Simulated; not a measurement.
# SbNAg3, r2SCAN: a self-consistent calculation at fixed positions

Program: an electronic-structure code (development build), plane waves with its own PAW datasets. The cell is a known structure type with other elements put in, then strained and with its atoms displaced. It was generated, and needn't be a real material.

## Input

Lengths are in Å, energies in eV and positions fractional. Keys for the starting density, mixing and convergence are left out.

```yaml
crystal:
  lattice:
    - [4.645475, 0.023343, 0.006481]
    - [0.023343, 4.491883, -0.034268]
    - [0.006481, -0.034268, 4.536882]
  atoms:
    - { symbol: Sb, position: [0.971428, 0.995469, 0.000277] }
    - { symbol: "N", position: [0.50653, 0.510843, 0.489584] }
    - { symbol: Ag, position: [0.49461, 0.493731, 0.046642] }
    - { symbol: Ag, position: [0.992606, 0.498022, 0.494284] }
    - { symbol: Ag, position: [0.506132, 0.002313, 0.485388] }
kpoints:
  mp_grid: { grid: [4, 4, 4], shift: [0.0, 0.5, 0.5] }
magnetization:
  spin_polarized: false
scf:
  occupations: { method: fermi_dirac }
  lower_state_search: "off"
hamiltonian:
  pseudopotentials: { kind: paw }
  xc: r2scan
basis:
  ecutwfc: 500
```

## Result

- Free energy: -29691.9328 eV per cell, -5938.3866 eV per atom (its zero depends on the PAW datasets)
- Energy extrapolated to zero smearing: -29691.8679 eV per cell
- Valence electrons: 77
- k-points at the start of the run: 32
- Spin: not polarised

Electrons near each atom are the smooth valence density's integral over a sphere (radii in Å: Sb 1.40, N 1.02, Ag 1.40). The spheres may overlap, only waves up to 11 Å⁻¹ are summed, and the values aren't ionic charges.

| Atom | Electrons |
|---|---|
| Sb 1 | 12.94 |
| N 2 | 4.71 |
| Ag 3 | 18.12 |
| Ag 4 | 17.98 |
| Ag 5 | 18.03 |

Long-wave Fourier components of the smooth valence density, as its integral over the cell times exp(-iG·r), in electrons:

| h k l | d, Å | Re | Im |
|---|---|---|---|
| 1 0 0 | 4.645 | -8.56 | 3.07 |
| 0 0 1 | 4.537 | -8.97 | -6.80 |
| 0 1 0 | 4.491 | -8.33 | -0.42 |
| 1 0 1 | 3.250 | -0.01 | 4.77 |
| 1 1 0 | 3.246 | -0.57 | 2.45 |
| 1 0 -1 | 3.241 | 0.09 | -4.83 |
| 0 1 -1 | 3.216 | 0.40 | -3.40 |
| 1 -1 0 | 3.212 | -0.47 | 1.30 |
| 0 1 1 | 3.168 | 0.06 | 3.13 |
| 1 1 -1 | 2.651 | 38.2 | 4.86 |
| 1 -1 1 | 2.638 | 38.4 | -0.89 |
| 1 1 1 | 2.628 | 38.4 | 0.78 |
| 1 -1 -1 | 2.606 | 38.0 | 3.14 |
| 2 0 0 | 2.323 | 39.1 | 3.06 |

This state isn't known to be the ground state.
